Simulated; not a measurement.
# Ba4B24, r2SCAN: a self-consistent calculation at fixed positions

Program: an electronic-structure code (development build), plane waves with its own PAW datasets. The cell is strained, with displaced atoms. It was generated, and needn't be a real material.

## Input

Lengths are in Å, energies in eV and positions fractional. Keys for the starting density, mixing and convergence are left out.

```yaml
crystal:
  lattice:
    - [8.781395, 4.504954, 0.002756]
    - [0.087137, 8.835635, 0.082276]
    - [-0.019191, 0.041138, 4.444013]
  atoms:
    - { symbol: Ba, position: [0.987359, 0.999817, 0.006205] }
    - { symbol: Ba, position: [0.995819, 0.494646, 0.985475] }
    - { symbol: Ba, position: [0.48834, 0.250895, 0.988264] }
    - { symbol: Ba, position: [0.50044, 0.741522, 0.96602] }
    - { symbol: B, position: [0.110134, 0.175822, 0.509611] }
    - { symbol: B, position: [0.11545, 0.705624, 0.559037] }
    - { symbol: B, position: [0.59925, 0.433517, 0.481717] }
    - { symbol: B, position: [0.601407, 0.954321, 0.520272] }
    - { symbol: B, position: [0.259533, 0.476987, 0.507962] }
    - { symbol: B, position: [0.260373, 0.966869, 0.473586] }
    - { symbol: B, position: [0.749035, 0.235704, 0.526727] }
    - { symbol: B, position: [0.746388, 0.724406, 0.494666] }
    - { symbol: B, position: [0.414677, 0.044825, 0.457991] }
    - { symbol: B, position: [0.37843, 0.574171, 0.491156] }
    - { symbol: B, position: [0.913407, 0.282586, 0.511617] }
    - { symbol: B, position: [0.894241, 0.822398, 0.480659] }
    - { symbol: B, position: [0.249989, 0.273105, 0.486797] }
    - { symbol: B, position: [0.263961, 0.763318, 0.464054] }
    - { symbol: B, position: [0.737624, 0.022861, 0.506024] }
    - { symbol: B, position: [0.765518, 0.492994, 0.501279] }
    - { symbol: B, position: [0.245852, 0.125976, 0.267835] }
    - { symbol: B, position: [0.240292, 0.642121, 0.211747] }
    - { symbol: B, position: [0.723952, 0.374622, 0.232491] }
    - { symbol: B, position: [0.76314, 0.85697, 0.219889] }
    - { symbol: B, position: [0.25184, 0.136895, 0.801855] }
    - { symbol: B, position: [0.255858, 0.632122, 0.81174] }
    - { symbol: B, position: [0.780816, 0.363547, 0.793652] }
    - { symbol: B, position: [0.734563, 0.895246, 0.780407] }
kpoints:
  mp_grid: { grid: [2, 3, 4], shift: [0.0, 0.0, 0.5] }
magnetization:
  spin_polarized: false
scf:
  occupations: { method: fermi_dirac }
  lower_state_search: "off"
hamiltonian:
  pseudopotentials: { kind: paw }
  xc: r2scan
basis:
  ecutwfc: 500
```

## Result

- Free energy: -27620.9316 eV per cell, -986.4618 eV per atom (its zero depends on the PAW datasets)
- Energy extrapolated to zero smearing: -27620.9179 eV per cell
- Valence electrons: 112
- k-points at the start of the run: 12
- Spin: not polarised

Electrons near each atom are the smooth valence density's integral over a sphere (radii in Å: Ba 1.40, B 1.15). The spheres may overlap, only waves up to 11 Å⁻¹ are summed, and the values aren't ionic charges.

| Atom | Electrons |
|---|---|
| Ba 1 | 7.39 |
| Ba 2 | 7.37 |
| Ba 3 | 7.39 |
| Ba 4 | 7.38 |
| B 5 | 3.46 |
| B 6 | 3.23 |
| B 7 | 3.29 |
| B 8 | 3.52 |
| B 9 | 3.12 |
| B 10 | 3.28 |
| B 11 | 3.37 |
| B 12 | 3.00 |
| B 13 | 3.21 |
| B 14 | 3.61 |
| B 15 | 3.30 |
| B 16 | 3.20 |
| B 17 | 3.23 |
| B 18 | 3.64 |
| B 19 | 3.42 |
| B 20 | 3.30 |
| B 21 | 3.71 |
| B 22 | 3.37 |
| B 23 | 3.36 |
| B 24 | 3.24 |
| B 25 | 2.88 |
| B 26 | 3.29 |
| B 27 | 3.24 |
| B 28 | 3.31 |

Long-wave Fourier components of the smooth valence density, as its integral over the cell times exp(-iG·r), in electrons:

| h k l | d, Å | Re | Im |
|---|---|---|---|
| 1 0 0 | 8.736 | -0.58 | -0.27 |
| 1 1 0 | 7.947 | 1.19 | 0.26 |
| 0 1 0 | 7.821 | 0.86 | -0.59 |
| 2 1 0 | 4.908 | 0.73 | -1.15 |
| 1 -1 0 | 4.818 | -0.77 | 1.47 |
| 0 0 1 | 4.443 | -7.35 | 1.35 |
| 1 2 0 | 4.417 | -6.70 | 3.05 |
| 2 0 0 | 4.368 | -6.12 | 2.48 |
| 1 0 -1 | 3.975 | 1.75 | 0.29 |
| 2 2 0 | 3.974 | 1.00 | 0.19 |
| 1 0 1 | 3.946 | -0.31 | 0.20 |
| 0 2 0 | 3.910 | -1.25 | 0.23 |
| 1 1 1 | 3.900 | -0.47 | 0.01 |
| 0 1 1 | 3.898 | -1.31 | -0.43 |

This state isn't known to be the ground state.
